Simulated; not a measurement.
# Mn2Nb2F12P, r2SCAN: a self-consistent calculation at fixed positions

Program: an electronic-structure code (development build), plane waves with its own PAW datasets. The cell is a crystal's, with a point defect. It was generated, and needn't be a real material.

## Input

Lengths are in Å, energies in eV and positions fractional. Keys for the starting density, mixing and convergence are left out.

```yaml
crystal:
  lattice:
    - [5.711822, 3.393065, -5.107794]
    - [-2.898801, 5.015559, -0.096083]
    - [2.873844, 1.55856, 5.038538]
  atoms:
    - { symbol: Mn, position: [0.004535, 0.478955, 0.512864] }
    - { symbol: Mn, position: [0.503931, 0.00981, 0.025004] }
    - { symbol: Nb, position: [0.001155, 0.036153, 0.013572] }
    - { symbol: Nb, position: [0.495955, 0.501047, 0.47183] }
    - { symbol: F, position: [0.06391, 0.204312, 0.318251] }
    - { symbol: F, position: [0.564654, 0.700508, 0.779131] }
    - { symbol: F, position: [0.251338, 0.593425, 0.501527] }
    - { symbol: F, position: [0.749378, 0.118841, 0.981999] }
    - { symbol: F, position: [0.450422, 0.235592, 0.685677] }
    - { symbol: F, position: [0.947602, 0.734995, 0.208243] }
    - { symbol: F, position: [0.417438, 0.332934, 0.186168] }
    - { symbol: F, position: [0.957603, 0.807556, 0.730946] }
    - { symbol: F, position: [0.272093, 0.938124, 0.975671] }
    - { symbol: F, position: [0.745424, 0.436426, 0.461339] }
    - { symbol: F, position: [0.052628, 0.273865, 0.785653] }
    - { symbol: F, position: [0.539169, 0.812264, 0.30945] }
    - { symbol: P, position: [0.26245, 0.560145, 0.895025] }
kpoints:
  mp_grid: { grid: [2, 3, 3], shift: [0.5, 0.5, 0.5] }
magnetization:
  spin_polarized: false
scf:
  occupations: { method: fermi_dirac, width: 0.0763 }
  lower_state_search: "off"
hamiltonian:
  pseudopotentials: { kind: paw }
  xc: r2scan
basis:
  ecutwfc: 500
```

## Result

- Free energy: -27408.4323 eV per cell, -1612.2607 eV per atom (its zero depends on the PAW datasets)
- Energy extrapolated to zero smearing: -27408.2454 eV per cell
- Valence electrons: 145
- k-points at the start of the run: 9
- Spin: not polarised

Electrons near each atom are the smooth valence density's integral over a sphere (radii in Å: Mn 1.40, Nb 1.40, F 0.96, P 1.39). The spheres may overlap, only waves up to 11 Å⁻¹ are summed, and the values aren't ionic charges.

| Atom | Electrons |
|---|---|
| Mn 1 | 13.99 |
| Mn 2 | 13.99 |
| Nb 3 | 10.93 |
| Nb 4 | 11.03 |
| F 5 | 6.72 |
| F 6 | 6.67 |
| F 7 | 6.70 |
| F 8 | 6.68 |
| F 9 | 6.68 |
| F 10 | 6.66 |
| F 11 | 6.72 |
| F 12 | 6.68 |
| F 13 | 6.69 |
| F 14 | 6.69 |
| F 15 | 6.73 |
| F 16 | 6.70 |
| P 17 | 3.77 |

Long-wave Fourier components of the smooth valence density, as its integral over the cell times exp(-iG·r), in electrons:

| h k l | d, Å | Re | Im |
|---|---|---|---|
| 1 0 0 | 8.352 | -1.05 | -6.43 |
| 0 0 1 | 5.985 | 1.39 | -0.17 |
| 0 1 0 | 5.790 | -3.77 | -4.09 |
| 1 0 -1 | 5.059 | -7.65 | -4.88 |
| 1 1 0 | 4.798 | -5.65 | -0.30 |
| 1 -1 0 | 4.721 | -0.13 | 6.80 |
| 1 0 1 | 4.691 | -4.44 | 2.86 |
| 0 1 -1 | 4.219 | 55.6 | -0.49 |
| 2 0 0 | 4.176 | 51.2 | 1.02 |
| 0 1 1 | 4.106 | 54.5 | -3.22 |
| 1 1 -1 | 3.875 | 2.93 | 2.73 |
| 1 -1 -1 | 3.748 | -0.06 | -0.05 |
| 1 -1 1 | 3.666 | -2.43 | -2.21 |
| 1 1 1 | 3.625 | 0.38 | 4.78 |

This state isn't known to be the ground state.
